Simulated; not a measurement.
# SbNi2Li3O6, PBE +U: a self-consistent calculation at fixed positions

Program: an electronic-structure code (development build), plane waves with its own PAW datasets. The cell matches entry 7017668 of the Crystallography Open Database, at 1.017 times its volume per atom.

## Input

Lengths are in Å, energies in eV and positions fractional. Keys for the starting density, mixing and convergence are left out.

```yaml
crystal:
  lattice:
    - [2.60590038, 4.50899, 0.0]
    - [2.60590038, -4.50899, 0.0]
    - [1.74797651, 0.0, -4.88324251]
  atoms:
    - { symbol: Sb, position: [0.0, 0.0, 0.0] }
    - { symbol: Ni, position: [0.3337, 0.6663, 0.0] }
    - { symbol: Ni, position: [0.6663, 0.3337, 0.0] }
    - { symbol: Li, position: [0.164, 0.836, 0.5] }
    - { symbol: Li, position: [0.836, 0.164, 0.5] }
    - { symbol: Li, position: [0.5, 0.5, 0.5] }
    - { symbol: O, position: [0.7632, 0.7632, 0.771] }
    - { symbol: O, position: [0.2368, 0.2368, 0.229] }
    - { symbol: O, position: [0.4083, 0.0873, 0.7717] }
    - { symbol: O, position: [0.9127, 0.5917, 0.2283] }
    - { symbol: O, position: [0.5917, 0.9127, 0.2283] }
    - { symbol: O, position: [0.0873, 0.4083, 0.7717] }
kpoints:
  mp_grid: { grid: [4, 4, 4], shift: [0.0, 0.0, 0.0] }
magnetization:
  spin_polarized: true
scf:
  occupations: { method: fermi_dirac }
hamiltonian:
  pseudopotentials: { kind: paw }
  xc: pbe
  hubbard:
    projectors: all-electron-ortho-atomic
    sites: [{ species: Ni, l: d, u: 3.16, j: 0.45 }]
basis:
  ecutwfc: 420
```

## Result

- Free energy: -22184.3338 eV per cell, -1848.6945 eV per atom (its zero depends on the PAW datasets)
- Energy extrapolated to zero smearing: -22184.3338 eV per cell
- Valence electrons: 96
- k-points at the start of the run: 24
- Spin: collinear
- Total spin moment of the cell: about 4.0 μB

Electrons near each atom are the smooth valence density's integral over a sphere (radii in Å: Sb 1.40, Ni 1.38, Li 1.40, O 0.95). The spheres may overlap, only waves up to 11 Å⁻¹ are summed, and the values aren't ionic charges. The spin moments are the program's own, from other spheres that don't overlap.

| Atom | Electrons | Spin moment, μB |
|---|---|---|
| Sb 1 | 13.88 | 0.00 |
| Ni 2 | 17.67 | 1.62 |
| Ni 3 | 17.67 | 1.62 |
| Li 4 | 3.06 | 0.01 |
| Li 5 | 3.06 | 0.01 |
| Li 6 | 3.09 | 0.01 |
| O 7 | 5.74 | 0.10 |
| O 8 | 5.74 | 0.10 |
| O 9 | 5.72 | 0.10 |
| O 10 | 5.72 | 0.10 |
| O 11 | 5.72 | 0.10 |
| O 12 | 5.72 | 0.10 |

Long-wave Fourier components of the smooth valence density, as the integral over the cell of the density times exp(-iG·r), in electrons:

| h k l | d, Å | Re | Im |
|---|---|---|---|
| 0 0 1 | 4.883 | 40.6 | 0.00 |
| 1 -1 0 | 4.509 | -2.57 | 0.00 |
| 0 1 0 | 4.310 | -3.32 | 0.00 |
| 1 0 0 | 4.310 | -3.32 | 0.00 |
| 0 1 1 | 3.845 | -3.80 | 0.00 |
| 1 0 1 | 3.845 | -3.80 | 0.00 |
| 1 -1 1 | 3.313 | -4.56 | 0.00 |
| 1 -1 -1 | 3.313 | -4.56 | 0.00 |
| 0 1 -1 | 2.841 | -5.37 | 0.00 |
| 1 0 -1 | 2.841 | -5.37 | 0.00 |
| 1 1 1 | 2.567 | 23.3 | 0.00 |
| 1 -2 0 | 2.563 | 27.8 | 0.00 |
| 2 -1 0 | 2.563 | 27.8 | 0.00 |
| 0 1 2 | 2.459 | -5.29 | 0.00 |

This state isn't known to be the ground state.
